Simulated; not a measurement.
# Cl12Se3Pd2, r2SCAN: a self-consistent calculation at fixed positions

Program: an electronic-structure code (development build), plane waves with its own PAW datasets. The cell is a crystal's, with a point defect. It was generated, and needn't be a real material.

## Input

Lengths are in Å, energies in eV and positions fractional. Keys for the starting density, mixing and convergence are left out.

```yaml
crystal:
  lattice:
    - [8.957693, -0.093114, -0.026603]
    - [-0.626202, 7.122322, -0.129289]
    - [-1.190579, -2.335532, 8.200816]
  atoms:
    - { symbol: Cl, position: [0.134277, 0.207665, 0.431504] }
    - { symbol: Cl, position: [0.604566, 0.202777, 0.438139] }
    - { symbol: Cl, position: [0.373421, 0.783251, 0.537623] }
    - { symbol: Cl, position: [0.863424, 0.796413, 0.563604] }
    - { symbol: Se, position: [0.685415, 0.264026, 0.211638] }
    - { symbol: Se, position: [0.332084, 0.759251, 0.772682] }
    - { symbol: Se, position: [0.833762, 0.751762, 0.763672] }
    - { symbol: Cl, position: [0.144147, 0.136323, 0.840872] }
    - { symbol: Cl, position: [0.645988, 0.110858, 0.811438] }
    - { symbol: Cl, position: [0.355295, 0.863901, 0.158543] }
    - { symbol: Cl, position: [0.845505, 0.859397, 0.171238] }
    - { symbol: Pd, position: [0.976318, 0.992892, 0.978896] }
    - { symbol: Pd, position: [0.496788, 0.968487, 0.982432] }
    - { symbol: Cl, position: [0.052259, 0.486823, 0.220757] }
    - { symbol: Cl, position: [0.54349, 0.48219, 0.20258] }
    - { symbol: Cl, position: [0.449828, 0.524108, 0.780372] }
    - { symbol: Cl, position: [0.975588, 0.51304, 0.784882] }
kpoints:
  mp_grid: { grid: [2, 3, 3], shift: [0.0, 0.0, 0.5] }
magnetization:
  spin_polarized: false
scf:
  occupations: { method: fermi_dirac }
  lower_state_search: "off"
hamiltonian:
  pseudopotentials: { kind: paw }
  xc: r2scan
basis:
  ecutwfc: 500
```

## Result

- Free energy: -43411.0908 eV per cell, -2553.5936 eV per atom (its zero depends on the PAW datasets)
- Energy extrapolated to zero smearing: -43410.8988 eV per cell
- Valence electrons: 168
- k-points at the start of the run: 10
- Spin: not polarised

Electrons near each atom are the smooth valence density's integral over a sphere (radii in Å: Cl 1.28, Se 1.40, Pd 1.40). The spheres may overlap, only waves up to 11 Å⁻¹ are summed, and the values aren't ionic charges.

| Atom | Electrons |
|---|---|
| Cl 1 | 5.93 |
| Cl 2 | 6.10 |
| Cl 3 | 6.18 |
| Cl 4 | 6.49 |
| Se 5 | 14.90 |
| Se 6 | 15.34 |
| Se 7 | 15.57 |
| Cl 8 | 6.14 |
| Cl 9 | 6.14 |
| Cl 10 | 6.16 |
| Cl 11 | 6.09 |
| Pd 12 | 17.15 |
| Pd 13 | 17.33 |
| Cl 14 | 5.94 |
| Cl 15 | 6.21 |
| Cl 16 | 6.26 |
| Cl 17 | 6.12 |

Long-wave Fourier components of the smooth valence density, as its integral over the cell times exp(-iG·r), in electrons:

| h k l | d, Å | Re | Im |
|---|---|---|---|
| 1 0 0 | 8.781 | -7.10 | 14.0 |
| 0 0 1 | 8.153 | 34.6 | 18.3 |
| 0 1 0 | 6.804 | 30.8 | 19.3 |
| 1 0 -1 | 6.567 | -12.6 | -2.32 |
| 0 1 -1 | 6.192 | 65.6 | -2.29 |
| 1 -1 0 | 5.794 | -12.1 | -0.26 |
| 1 0 1 | 5.518 | 10.3 | 10.4 |
| 1 1 -1 | 5.064 | 0.73 | 11.0 |
| 1 -1 1 | 5.058 | -10.7 | 14.4 |
| 1 1 0 | 5.041 | 10.1 | 4.87 |
| 0 1 1 | 4.602 | -9.00 | 10.2 |
| 1 -1 -1 | 4.447 | 4.48 | -7.78 |
| 2 0 0 | 4.391 | 17.6 | 16.3 |
| 2 0 -1 | 4.179 | 55.9 | 5.09 |

This state isn't known to be the ground state.
